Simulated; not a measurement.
# CuCa15O16, PBE +U: a self-consistent calculation at fixed positions

Program: an electronic-structure code (development build), plane waves with its own PAW datasets. The cell is a crystal's, with a point defect. It was generated, and needn't be a real material.

## Input

Lengths are in Å, energies in eV and positions fractional. Keys for the starting density, mixing and convergence are left out.

```yaml
crystal:
  lattice:
    - [-4.8098925, 4.8098925, 4.8098925]
    - [4.8098925, -4.8098925, 4.8098925]
    - [4.8098925, 4.8098925, -4.8098925]
  atoms:
    - { symbol: Cu, position: [0.0, 0.0, 0.0], spin: 2.0 }
    - { symbol: Ca, position: [0.0, 0.25, 0.75] }
    - { symbol: Ca, position: [0.0, 0.5, 0.5] }
    - { symbol: Ca, position: [0.0, 0.75, 0.25] }
    - { symbol: Ca, position: [0.25, 0.0, 0.75] }
    - { symbol: Ca, position: [0.25, 0.25, 0.5] }
    - { symbol: Ca, position: [0.25, 0.5, 0.25] }
    - { symbol: Ca, position: [0.25, 0.75, 0.0] }
    - { symbol: Ca, position: [0.5, 0.0, 0.5] }
    - { symbol: Ca, position: [0.5, 0.25, 0.25] }
    - { symbol: Ca, position: [0.5, 0.5, 0.0] }
    - { symbol: Ca, position: [0.5, 0.75, 0.75] }
    - { symbol: Ca, position: [0.75, 0.0, 0.25] }
    - { symbol: Ca, position: [0.75, 0.25, 0.0] }
    - { symbol: Ca, position: [0.75, 0.5, 0.75] }
    - { symbol: Ca, position: [0.75, 0.75, 0.5] }
    - { symbol: O, position: [0.5, 0.5, 0.5] }
    - { symbol: O, position: [0.5, 0.75, 0.25] }
    - { symbol: O, position: [0.5, 0.0, 0.0] }
    - { symbol: O, position: [0.5, 0.25, 0.75] }
    - { symbol: O, position: [0.75, 0.5, 0.25] }
    - { symbol: O, position: [0.750685482, 0.750685482, 0.0] }
    - { symbol: O, position: [0.750685482, 0.0, 0.750685482] }
    - { symbol: O, position: [0.75, 0.25, 0.5] }
    - { symbol: O, position: [0.0, 0.5, 0.0] }
    - { symbol: O, position: [0.0, 0.750685482, 0.750685482] }
    - { symbol: O, position: [0.0, 0.0, 0.5] }
    - { symbol: O, position: [0.0, 0.249314518, 0.249314518] }
    - { symbol: O, position: [0.25, 0.5, 0.75] }
    - { symbol: O, position: [0.25, 0.75, 0.5] }
    - { symbol: O, position: [0.249314518, 0.0, 0.249314518] }
    - { symbol: O, position: [0.249314518, 0.249314518, 0.0] }
kpoints:
  mp_grid: { grid: [3, 3, 3], shift: [0.0, 0.0, 0.0] }
magnetization:
  spin_polarized: true
scf:
  occupations: { method: fermi_dirac }
hamiltonian:
  pseudopotentials: { kind: paw }
  xc: pbe
  hubbard:
    projectors: all-electron-ortho-atomic
    sites: [{ species: Cu, l: d, u_eff: 2.93 }]
basis:
  ecutwfc: 420
total_charge: 1
```

## Result

- Free energy: -43013.2163 eV per cell, -1344.1630 eV per atom (its zero depends on the PAW datasets)
- Energy extrapolated to zero smearing: -43013.0997 eV per cell
- Valence electrons: 264
- k-points at the start of the run: 4
- Spin: collinear

Electrons near each atom are the smooth valence density's integral over a sphere (radii in Å: Cu 1.40, Ca 1.40, O 0.95). The spheres may overlap, only waves up to 11 Å⁻¹ are summed, and the values aren't ionic charges. The spin moments are the program's own, from other spheres that don't overlap.

| Atom | Electrons | Spin moment, μB |
|---|---|---|
| Cu 1 | 17.95 | 0.53 |
| Ca 2 | 8.63 | 0.00 |
| Ca 3 | 8.64 | 0.01 |
| Ca 4 | 8.63 | 0.00 |
| Ca 5 | 8.63 | 0.00 |
| Ca 6 | 8.63 | 0.00 |
| Ca 7 | 8.63 | 0.00 |
| Ca 8 | 8.63 | 0.00 |
| Ca 9 | 8.64 | 0.01 |
| Ca 10 | 8.63 | 0.00 |
| Ca 11 | 8.64 | 0.01 |
| Ca 12 | 8.63 | 0.00 |
| Ca 13 | 8.63 | 0.00 |
| Ca 14 | 8.63 | 0.00 |
| Ca 15 | 8.63 | 0.00 |
| Ca 16 | 8.63 | 0.00 |
| O 17 | 5.65 | 0.01 |
| O 18 | 5.65 | 0.01 |
| O 19 | 5.65 | 0.01 |
| O 20 | 5.65 | 0.01 |
| O 21 | 5.65 | 0.01 |
| O 22 | 5.59 | 0.17 |
| O 23 | 5.59 | 0.17 |
| O 24 | 5.65 | 0.01 |
| O 25 | 5.65 | 0.01 |
| O 26 | 5.59 | 0.17 |
| O 27 | 5.65 | 0.01 |
| O 28 | 5.59 | 0.17 |
| O 29 | 5.65 | 0.01 |
| O 30 | 5.65 | 0.01 |
| O 31 | 5.59 | 0.17 |
| O 32 | 5.59 | 0.17 |

Eigenvalues of the Hubbard occupation matrices (spin up; spin down):

- Cu 1 3d: 1.00 1.00 1.00 1.00 1.00; 0.76 0.76 1.00 1.00 1.00

Long-wave Fourier components of the smooth valence density, as its integral over the cell times exp(-iG·r), in electrons:

| h k l | d, Å | Re | Im |
|---|---|---|---|
| 0 0 1 | 6.802 | 9.23 | 0.00 |
| 0 1 0 | 6.802 | 9.23 | 0.00 |
| 0 1 -1 | 6.802 | 9.23 | 0.00 |
| 1 0 0 | 6.802 | 9.23 | 0.00 |
| 1 0 -1 | 6.802 | 9.23 | 0.00 |
| 1 -1 0 | 6.802 | 9.23 | 0.00 |
| 1 1 -1 | 4.810 | 9.00 | 0.00 |
| 1 -1 1 | 4.810 | 9.00 | 0.00 |
| 1 -1 -1 | 4.810 | 9.00 | 0.00 |
| 0 1 1 | 3.927 | 9.27 | 0.00 |
| 0 1 -2 | 3.927 | 9.27 | 0.00 |
| 0 2 -1 | 3.927 | 9.27 | 0.00 |
| 1 0 1 | 3.927 | 9.27 | 0.00 |
| 1 0 -2 | 3.927 | 9.27 | 0.00 |

This state isn't known to be the ground state.
